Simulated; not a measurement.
# Zn2SrSb2, a composed functional: a self-consistent calculation at fixed positions

Program: an electronic-structure code (development build), plane waves with its own PAW datasets. The cell is a known structure type with other elements put in, at an estimated volume, with no exact symmetry. It was generated, and needn't be a real material.

## Input

Lengths are in Å, energies in eV and positions fractional. Keys for the starting density, mixing and convergence are left out.

```yaml
crystal:
  lattice:
    - [2.24260298, 3.89334494, 0.15280902]
    - [-2.28286642, 3.91659114, 0.15167122]
    - [0.0019508, 0.30142412, 7.9577057]
  atoms:
    - { symbol: Zn, position: [0.349634, 0.342406, 0.648978] }
    - { symbol: Zn, position: [0.698213, 0.683218, 0.370443] }
    - { symbol: Sr, position: [0.992772, 0.954639, 0.991303] }
    - { symbol: Sb, position: [0.346371, 0.324157, 0.267153] }
    - { symbol: Sb, position: [0.688201, 0.654485, 0.726757] }
kpoints:
  mp_grid: { grid: [5, 5, 3], shift: [0.0, 0.5, 0.0] }
magnetization:
  spin_polarized: false
scf:
  occupations: { method: fermi_dirac, width: 0.0738 }
  lower_state_search: "off"
hamiltonian:
  pseudopotentials: { kind: paw }
  xc: { exchange: pbe, correlation: pbe }
basis:
  ecutwfc: 420
```

## Result

- Free energy: -23153.4817 eV per cell, -4630.6963 eV per atom (its zero depends on the PAW datasets)
- Energy extrapolated to zero smearing: -23153.4809 eV per cell
- Valence electrons: 64
- k-points at the start of the run: 38
- Spin: not polarised

Electrons near each atom are the smooth valence density's integral over a sphere (radii in Å: Zn 1.40, Sr 1.40, Sb 1.40). The spheres may overlap, only waves up to 11 Å⁻¹ are summed, and the values aren't ionic charges.

| Atom | Electrons |
|---|---|
| Zn 1 | 11.13 |
| Zn 2 | 11.13 |
| Sr 3 | 8.03 |
| Sb 4 | 13.23 |
| Sb 5 | 13.27 |

Long-wave Fourier components of the smooth valence density, as its integral over the cell times exp(-iG·r), in electrons:

| h k l | d, Å | Re | Im |
|---|---|---|---|
| 0 0 1 | 7.940 | -9.29 | 1.24 |
| 0 0 2 | 3.970 | -18.4 | 0.30 |
| 0 1 0 | 3.931 | -14.3 | 1.68 |
| 1 1 0 | 3.896 | -15.8 | 4.84 |
| 1 0 0 | 3.896 | -12.9 | 2.69 |
| 1 1 1 | 3.609 | 19.0 | 3.15 |
| 0 1 1 | 3.577 | 6.93 | -2.07 |
| 1 0 1 | 3.553 | 6.46 | -1.71 |
| 0 1 -1 | 3.471 | 16.8 | 2.23 |
| 1 0 -1 | 3.444 | 16.6 | -1.77 |
| 1 1 -1 | 3.396 | 7.22 | -0.61 |
| 1 1 2 | 2.894 | 23.1 | -3.37 |
| 0 1 2 | 2.848 | 3.52 | 5.50 |
| 1 0 2 | 2.837 | 3.33 | 3.34 |

This state isn't known to be the ground state.
